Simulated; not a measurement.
# O2Si3Li7, a composed functional: a self-consistent calculation at fixed positions

Program: an electronic-structure code (development build), plane waves with its own PAW datasets. The cell is a known structure type with other elements put in, at an estimated volume. It was generated, and needn't be a real material.

## Input

Lengths are in Å, energies in eV and positions fractional. Keys for the starting density, mixing and convergence are left out.

```yaml
crystal:
  lattice:
    - [0.0, 3.695941, 0.0]
    - [3.695941, 0.0, 0.0]
    - [1.84797, 1.84797, -9.89706]
  atoms:
    - { symbol: O, position: [0.0933, 0.0933, 0.8134] }
    - { symbol: O, position: [0.9067, 0.9067, 0.1866] }
    - { symbol: Si, position: [0.3134, 0.3134, 0.3732] }
    - { symbol: Si, position: [0.6866, 0.6866, 0.6268] }
    - { symbol: Li, position: [0.5933, 0.0933, 0.8134] }
    - { symbol: Li, position: [0.0933, 0.5933, 0.8134] }
    - { symbol: Li, position: [0.4067, 0.9067, 0.1866] }
    - { symbol: Li, position: [0.9067, 0.4067, 0.1866] }
    - { symbol: Li, position: [0.0, 0.0, 0.0] }
    - { symbol: Si, position: [0.5, 0.5, 0.0] }
    - { symbol: Li, position: [0.1865, 0.1865, 0.627] }
    - { symbol: Li, position: [0.8135, 0.8135, 0.373] }
kpoints:
  mp_grid: { grid: [5, 5, 2], shift: [0.5, 0.5, 0.0] }
magnetization:
  spin_polarized: false
scf:
  occupations: { method: fermi_dirac }
  lower_state_search: "off"
hamiltonian:
  pseudopotentials: { kind: paw }
  xc: { exchange: rpbe, correlation: pbe }
basis:
  ecutwfc: 420
```

## Result

- Free energy: -4493.3142 eV per cell, -374.4428 eV per atom (its zero depends on the PAW datasets)
- Energy extrapolated to zero smearing: -4493.2440 eV per cell
- Valence electrons: 45
- k-points at the start of the run: 18
- Spin: not polarised

Electrons near each atom are the smooth valence density's integral over a sphere (radii in Å: O 0.95, Si 1.40, Li 1.40). The spheres may overlap, only waves up to 11 Å⁻¹ are summed, and the values aren't ionic charges.

| Atom | Electrons |
|---|---|
| O 1 | 5.71 |
| O 2 | 5.71 |
| Si 3 | 2.96 |
| Si 4 | 2.96 |
| Li 5 | 3.98 |
| Li 6 | 3.98 |
| Li 7 | 3.98 |
| Li 8 | 3.98 |
| Li 9 | 3.97 |
| Si 10 | 3.08 |
| Li 11 | 3.49 |
| Li 12 | 3.49 |

Long-wave Fourier components of the smooth valence density, as its integral over the cell times exp(-iG·r), in electrons:

| h k l | d, Å | Re | Im |
|---|---|---|---|
| 0 0 1 | 9.897 | 6.43 | 0.00 |
| 0 0 2 | 4.949 | -9.74 | 0.00 |
| 0 1 0 | 3.633 | 9.24 | 0.00 |
| 1 0 0 | 3.633 | 9.24 | 0.00 |
| 0 1 1 | 3.633 | 9.24 | 0.00 |
| 1 0 1 | 3.633 | 9.24 | 0.00 |
| 0 0 3 | 3.299 | -8.29 | 0.00 |
| 0 1 -1 | 3.224 | -2.42 | 0.00 |
| 1 0 -1 | 3.224 | -2.42 | 0.00 |
| 0 1 2 | 3.224 | -2.43 | 0.00 |
| 1 0 2 | 3.224 | -2.43 | 0.00 |
| 0 1 3 | 2.702 | -5.20 | 0.00 |
| 0 1 -2 | 2.702 | -5.21 | 0.00 |
| 1 0 3 | 2.702 | -5.20 | 0.00 |

This state isn't known to be the ground state.
